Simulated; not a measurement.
# CeCu2Si2, HSE06: a self-consistent calculation at fixed positions

Program: an electronic-structure code (development build), plane waves with its own PAW datasets. The cell matches entry 4500157 of the Crystallography Open Database, at 1.007 times its volume per atom.

## Input

Lengths are in Å, energies in eV and positions fractional. Keys for the starting density, mixing and convergence are left out.

```yaml
crystal:
  lattice:
    - [0.0, 4.101881, 0.0]
    - [4.101881, 0.0, 0.0]
    - [2.05094, 2.05094, -4.966965]
  atoms:
    - { symbol: Ce, position: [0.0, 0.0, 0.0] }
    - { symbol: Cu, position: [0.75, 0.25, 0.5] }
    - { symbol: Cu, position: [0.25, 0.75, 0.5] }
    - { symbol: Si, position: [0.37939, 0.37939, 0.24122] }
    - { symbol: Si, position: [0.62061, 0.62061, 0.75878] }
kpoints:
  mp_grid: { grid: [3, 3, 2], shift: [0, 0, 0] }
magnetization:
  spin_polarized: false
scf:
  occupations: { method: fermi_dirac }
hamiltonian:
  pseudopotentials: { kind: paw }
  xc: hse06
basis:
  ecutwfc: 420
```

## Result

The hybrid ran on the mesh above. Its free energy and density were then corrected to a 5×5×4 mesh, by adding the change that a PBE run showed between the two meshes.

- Free energy: -21102.2362 eV per cell, -4220.4472 eV per atom (its zero depends on the PAW datasets)
- Valence electrons: 58
- k-points at the start of the run: 8
- Spin: not polarised

Electrons near each atom are the smooth valence density's integral over a sphere (radii in Å: Ce 1.40, Cu 1.40, Si 1.40). The spheres may overlap, only waves up to 11 Å⁻¹ are summed, and the values aren't ionic charges.

| Atom | Electrons |
|---|---|
| Ce 1 | 9.28 |
| Cu 2 | 18.81 |
| Cu 3 | 18.81 |
| Si 4 | 3.57 |
| Si 5 | 3.57 |

Long-wave Fourier components of the smooth valence density, as its integral over the cell times exp(-iG·r), in electrons:

| h k l | d, Å | Re | Im |
|---|---|---|---|
| 0 0 1 | 4.967 | -25.8 | 0.00 |
| 0 1 0 | 3.791 | 3.58 | 0.00 |
| 0 1 1 | 3.791 | 3.58 | 0.00 |
| 1 0 0 | 3.791 | 3.58 | 0.00 |
| 1 0 1 | 3.791 | 3.58 | 0.00 |
| 1 1 1 | 2.901 | -22.8 | 0.00 |
| 1 -1 0 | 2.901 | -22.8 | 0.00 |
| 0 1 -1 | 2.576 | 4.03 | 0.00 |
| 1 0 -1 | 2.576 | 4.03 | 0.00 |
| 0 1 2 | 2.576 | 4.04 | 0.00 |
| 1 0 2 | 2.576 | 4.04 | 0.00 |
| 1 1 0 | 2.505 | 29.7 | 0.00 |
| 1 -1 1 | 2.505 | 29.7 | 0.00 |
| 1 -1 -1 | 2.505 | 29.7 | 0.00 |

This state isn't known to be the ground state.
